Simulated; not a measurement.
# Sn2P2Zn2, r2SCAN: a self-consistent calculation at fixed positions

Program: an electronic-structure code (development build), plane waves with its own PAW datasets. The cell is a known structure type with other elements put in, at an estimated volume, with no exact symmetry. It was generated, and needn't be a real material.

## Input

Lengths are in Å, energies in eV and positions fractional. Keys for the starting density, mixing and convergence are left out.

```yaml
crystal:
  lattice:
    - [2.12007825, 3.58133555, -0.04243606]
    - [-2.14710297, 3.59693844, -0.0103444]
    - [-0.06722311, -0.06383217, 8.78716114]
  atoms:
    - { symbol: Sn, position: [0.344379, 0.341324, 0.258729] }
    - { symbol: Sn, position: [0.621771, 0.706486, 0.750948] }
    - { symbol: P, position: [0.018305, 0.98083, 0.999393] }
    - { symbol: P, position: [0.010207, 0.008302, 0.496292] }
    - { symbol: Zn, position: [0.296561, 0.354224, 0.74873] }
    - { symbol: Zn, position: [0.641292, 0.713982, 0.255575] }
kpoints:
  mp_grid: { grid: [5, 5, 2], shift: [0.0, 0.5, 0.0] }
magnetization:
  spin_polarized: false
scf:
  occupations: { method: fermi_dirac }
  lower_state_search: "off"
hamiltonian:
  pseudopotentials: { kind: paw }
  xc: r2scan
basis:
  ecutwfc: 500
```

## Result

- Free energy: -20242.0213 eV per cell, -3373.6702 eV per atom (its zero depends on the PAW datasets)
- Energy extrapolated to zero smearing: -20241.9696 eV per cell
- Valence electrons: 62
- k-points at the start of the run: 26
- Spin: not polarised

Electrons near each atom are the smooth valence density's integral over a sphere (radii in Å: Sn 1.40, P 1.39, Zn 1.40). The spheres may overlap, only waves up to 11 Å⁻¹ are summed, and the values aren't ionic charges.

| Atom | Electrons |
|---|---|
| Sn 1 | 12.35 |
| Sn 2 | 12.35 |
| P 3 | 3.97 |
| P 4 | 4.00 |
| Zn 5 | 11.48 |
| Zn 6 | 11.51 |

Long-wave Fourier components of the smooth valence density, as its integral over the cell times exp(-iG·r), in electrons:

| h k l | d, Å | Re | Im |
|---|---|---|---|
| 0 0 1 | 8.786 | -1.11 | -0.06 |
| 0 0 2 | 4.393 | -34.6 | 1.97 |
| 0 1 0 | 3.680 | -10.4 | 3.02 |
| 1 0 0 | 3.655 | -15.7 | -3.41 |
| 1 1 0 | 3.589 | -14.3 | 0.29 |
| 0 1 1 | 3.401 | 0.07 | -0.47 |
| 1 0 -1 | 3.400 | -1.47 | -1.42 |
| 0 1 -1 | 3.387 | 0.60 | 1.65 |
| 1 0 1 | 3.351 | 2.38 | 1.72 |
| 1 1 -1 | 3.340 | -1.24 | 0.44 |
| 1 1 1 | 3.305 | 2.00 | -0.52 |
| 0 0 3 | 2.929 | 2.25 | -0.25 |
| 1 0 -2 | 2.839 | 20.2 | 3.03 |
| 0 1 2 | 2.829 | 15.9 | -2.79 |

This state isn't known to be the ground state.
